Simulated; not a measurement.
# ZnI2Cs2Br4, PBEsol: a self-consistent calculation at fixed positions

Program: an electronic-structure code (development build), plane waves with its own PAW datasets. The cell is a known structure type with other elements put in, at an estimated volume. It was generated, and needn't be a real material.

## Input

Lengths are in Å, energies in eV and positions fractional. Keys for the starting density, mixing and convergence are left out.

```yaml
crystal:
  lattice:
    - [-4.195786, 4.195786, 4.490197]
    - [4.195786, -4.195786, 4.490197]
    - [4.195786, 4.195786, -4.490197]
  atoms:
    - { symbol: Zn, position: [0.0, 0.0, 0.0] }
    - { symbol: I, position: [0.34815, 0.34815, 0.0] }
    - { symbol: I, position: [0.65185, 0.65185, 0.0] }
    - { symbol: Cs, position: [0.75, 0.25, 0.5] }
    - { symbol: Cs, position: [0.25, 0.75, 0.5] }
    - { symbol: Br, position: [0.20356, 0.20356, 0.40712] }
    - { symbol: Br, position: [0.20356, 0.79644, 0.0] }
    - { symbol: Br, position: [0.79644, 0.79644, 0.59288] }
    - { symbol: Br, position: [0.79644, 0.20356, 0.0] }
kpoints:
  mp_grid: { grid: [3, 3, 3], shift: [0.0, 0.0, 0.0] }
magnetization:
  spin_polarized: false
scf:
  occupations: { method: fermi_dirac }
  lower_state_search: "off"
hamiltonian:
  pseudopotentials: { kind: paw }
  xc: pbesol
basis:
  ecutwfc: 420
```

## Result

- Free energy: -40271.7902 eV per cell, -4474.6434 eV per atom (its zero depends on the PAW datasets)
- Energy extrapolated to zero smearing: -40271.7770 eV per cell
- Valence electrons: 92
- k-points at the start of the run: 6
- Spin: not polarised

Electrons near each atom are the smooth valence density's integral over a sphere (radii in Å: Zn 1.40, I 1.40, Cs 1.40, Br 1.40). The spheres may overlap, only waves up to 11 Å⁻¹ are summed, and the values aren't ionic charges.

| Atom | Electrons |
|---|---|
| Zn 1 | 11.39 |
| I 2 | 15.02 |
| I 3 | 15.02 |
| Cs 4 | 6.67 |
| Cs 5 | 6.67 |
| Br 6 | 6.09 |
| Br 7 | 6.09 |
| Br 8 | 6.09 |
| Br 9 | 6.09 |

Long-wave Fourier components of the smooth valence density, as its integral over the cell times exp(-iG·r), in electrons:

| h k l | d, Å | Re | Im |
|---|---|---|---|
| 0 1 0 | 6.131 | 0.33 | 0.00 |
| 0 1 -1 | 6.131 | 0.33 | 0.00 |
| 1 0 0 | 6.131 | 0.33 | 0.00 |
| 1 0 -1 | 6.131 | 0.33 | 0.00 |
| 0 0 1 | 5.934 | 28.6 | 0.00 |
| 1 -1 0 | 5.934 | 28.6 | 0.00 |
| 1 1 -1 | 4.490 | 9.75 | 0.00 |
| 1 -1 1 | 4.196 | 29.5 | 0.00 |
| 1 -1 -1 | 4.196 | 29.5 | 0.00 |
| 0 2 -1 | 3.581 | 10.8 | 0.00 |
| 1 1 0 | 3.581 | 10.8 | 0.00 |
| 1 1 -2 | 3.581 | 10.8 | 0.00 |
| 2 0 -1 | 3.581 | 10.8 | 0.00 |
| 1 -2 0 | 3.463 | -7.58 | 0.00 |

This state isn't known to be the ground state.
